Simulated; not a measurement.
# Si2Co2Dy, r2SCAN: a self-consistent calculation at fixed positions

Program: an electronic-structure code (development build), plane waves with its own PAW datasets. The cell matches entry 1541024 of the Crystallography Open Database, at 1.021 times its volume per atom.

## Input

Lengths are in Å, energies in eV and positions fractional. Keys for the starting density, mixing and convergence are left out.

```yaml
crystal:
  lattice:
    - [-1.98171814, 1.98171814, 4.90898167]
    - [1.98171814, -1.98171814, 4.90898167]
    - [1.98171814, 1.98171814, -4.90898167]
  atoms:
    - { symbol: Si, position: [0.38, 0.38, 0.0] }
    - { symbol: Si, position: [0.62, 0.62, 0.0] }
    - { symbol: Co, position: [0.75, 0.25, 0.5], spin: 3.0 }
    - { symbol: Co, position: [0.25, 0.75, 0.5], spin: -3.0 }
    - { symbol: Dy, position: [0.0, 0.0, 0.0], spin: 5.0 }
kpoints:
  mp_grid: { grid: [5, 5, 6], shift: [0.5, 0.5, 0.0] }
magnetization:
  spin_polarized: true
scf:
  occupations: { method: gaussian, width: 0.1821 }
hamiltonian:
  pseudopotentials: { kind: paw }
  xc: r2scan
basis:
  ecutwfc: 500
```

## Result

- Free energy: -22162.7846 eV per cell, -4432.5569 eV per atom (its zero depends on the PAW datasets)
- Energy extrapolated to zero smearing: -22162.7601 eV per cell
- Valence electrons: 62
- k-points at the start of the run: 76 (the crystal's symmetry wasn't imposed)
- Spin: collinear
- Total spin moment of the cell: about 4.9 μB

Electrons near each atom are the smooth valence density's integral over a sphere (radii in Å: Si 1.40, Co 1.39, Dy 1.40). The spheres may overlap, only waves up to 11 Å⁻¹ are summed, and the values aren't ionic charges. The spin moments are the program's own, from other spheres that don't overlap.

| Atom | Electrons | Spin moment, μB |
|---|---|---|
| Si 1 | 3.74 | -0.01 |
| Si 2 | 3.74 | -0.01 |
| Co 3 | 16.86 | 0.85 |
| Co 4 | 16.86 | -0.85 |
| Dy 5 | 17.78 | 4.87 |

Long-wave Fourier components of the smooth valence density, as its integral over the cell times exp(-iG·r), in electrons:

| h k l | d, Å | Re | Im |
|---|---|---|---|
| 1 1 -1 | 4.909 | -13.5 | 0.00 |
| 0 1 0 | 3.675 | 11.7 | 0.00 |
| 0 1 -1 | 3.675 | 11.7 | 0.00 |
| 1 0 0 | 3.675 | 11.7 | 0.00 |
| 1 0 -1 | 3.675 | 11.7 | 0.00 |
| 0 0 1 | 2.803 | -10.7 | 0.00 |
| 1 -1 0 | 2.803 | -10.7 | 0.00 |
| 1 2 -2 | 2.524 | 11.6 | 0.00 |
| 1 2 -1 | 2.524 | 11.6 | 0.00 |
| 2 1 -2 | 2.524 | 11.6 | 0.00 |
| 2 1 -1 | 2.524 | 11.6 | 0.00 |
| 2 2 -2 | 2.454 | 31.9 | 0.00 |
| 0 2 -1 | 2.434 | 32.8 | 0.00 |
| 1 1 0 | 2.434 | 32.8 | 0.00 |

This state isn't known to be the ground state. An open f shell has many self-consistent states, and a run often ends in a higher one.
